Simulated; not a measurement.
# Ba4Y2O12Re2, r2SCAN: a self-consistent calculation at fixed positions

Program: an electronic-structure code (development build), plane waves with its own PAW datasets. The cell is disordered. It was generated, and needn't be a real material.

## Input

Lengths are in Å, energies in eV and positions fractional. Keys for the starting density, mixing and convergence are left out.

```yaml
crystal:
  lattice:
    - [7.748438, -0.633638, 0.392488]
    - [0.682053, 6.643954, 0.056449]
    - [-0.346233, -0.532832, 5.948126]
  atoms:
    - { symbol: Ba, position: [0.649334, 0.176913, 0.644185] }
    - { symbol: Ba, position: [0.831225, 0.465292, 0.0869] }
    - { symbol: Ba, position: [0.324539, 0.400771, 0.354942] }
    - { symbol: Ba, position: [0.520982, 0.850233, 0.173669] }
    - { symbol: "Y", position: [0.87576, 0.753245, 0.641958] }
    - { symbol: "Y", position: [0.202907, 0.615325, 0.902089] }
    - { symbol: O, position: [0.00562, 0.456716, 0.450048] }
    - { symbol: O, position: [0.256883, 0.900153, 0.61164] }
    - { symbol: O, position: [0.519084, 0.508659, 0.940774] }
    - { symbol: O, position: [0.307059, 0.270808, 0.830171] }
    - { symbol: O, position: [0.846738, 0.942324, 0.196877] }
    - { symbol: O, position: [0.93661, 0.057237, 0.938163] }
    - { symbol: O, position: [0.637542, 0.49681, 0.435073] }
    - { symbol: O, position: [0.73832, 0.09734, 0.040422] }
    - { symbol: O, position: [0.1332, 0.28348, 0.001349] }
    - { symbol: O, position: [0.609053, 0.226167, 0.226263] }
    - { symbol: O, position: [0.997299, 0.24351, 0.780994] }
    - { symbol: O, position: [0.082545, 0.012281, 0.732535] }
    - { symbol: Re, position: [0.502602, 0.731866, 0.65793] }
    - { symbol: Re, position: [0.015438, 0.129391, 0.413703] }
kpoints:
  mp_grid: { grid: [3, 3, 3], shift: [0.5, 0.0, 0.0] }
magnetization:
  spin_polarized: false
scf:
  occupations: { method: fermi_dirac, width: 0.0184 }
  lower_state_search: "off"
hamiltonian:
  pseudopotentials: { kind: paw }
  xc: r2scan
basis:
  ecutwfc: 500
```

## Result

- Free energy: -60134.5274 eV per cell, -3006.7264 eV per atom (its zero depends on the PAW datasets)
- Energy extrapolated to zero smearing: -60134.5228 eV per cell
- Valence electrons: 164
- k-points at the start of the run: 14
- Spin: not polarised

Electrons near each atom are the smooth valence density's integral over a sphere (radii in Å: Ba 1.40, Y 1.40, O 0.95, Re 1.40). The spheres may overlap, only waves up to 11 Å⁻¹ are summed, and the values aren't ionic charges.

| Atom | Electrons |
|---|---|
| Ba 1 | 7.50 |
| Ba 2 | 7.53 |
| Ba 3 | 7.52 |
| Ba 4 | 7.53 |
| Y 5 | 8.91 |
| Y 6 | 8.91 |
| O 7 | 5.64 |
| O 8 | 5.51 |
| O 9 | 5.58 |
| O 10 | 5.45 |
| O 11 | 5.54 |
| O 12 | 5.59 |
| O 13 | 5.63 |
| O 14 | 5.64 |
| O 15 | 5.56 |
| O 16 | 5.62 |
| O 17 | 5.61 |
| O 18 | 5.63 |
| Re 19 | 13.58 |
| Re 20 | 13.40 |

Long-wave Fourier components of the smooth valence density, as its integral over the cell times exp(-iG·r), in electrons:

| h k l | d, Å | Re | Im |
|---|---|---|---|
| 1 0 0 | 7.782 | 8.65 | 7.27 |
| 0 1 0 | 6.653 | 2.55 | -12.4 |
| 0 0 1 | 5.960 | -3.35 | 13.0 |
| 1 1 0 | 5.111 | 16.0 | -11.6 |
| 1 -1 0 | 5.005 | 16.1 | 27.1 |
| 1 0 1 | 4.735 | 13.5 | 2.49 |
| 1 0 -1 | 4.728 | -14.9 | -1.22 |
| 0 1 -1 | 4.642 | 10.8 | -9.74 |
| 0 1 1 | 4.260 | -15.5 | -5.33 |
| 1 1 -1 | 4.011 | -7.88 | 10.5 |
| 1 -1 1 | 3.963 | -4.39 | 13.8 |
| 2 0 0 | 3.891 | 17.8 | -6.60 |
| 1 1 1 | 3.760 | 8.85 | 17.8 |
| 1 -1 -1 | 3.714 | -2.85 | 4.28 |

This state isn't known to be the ground state.
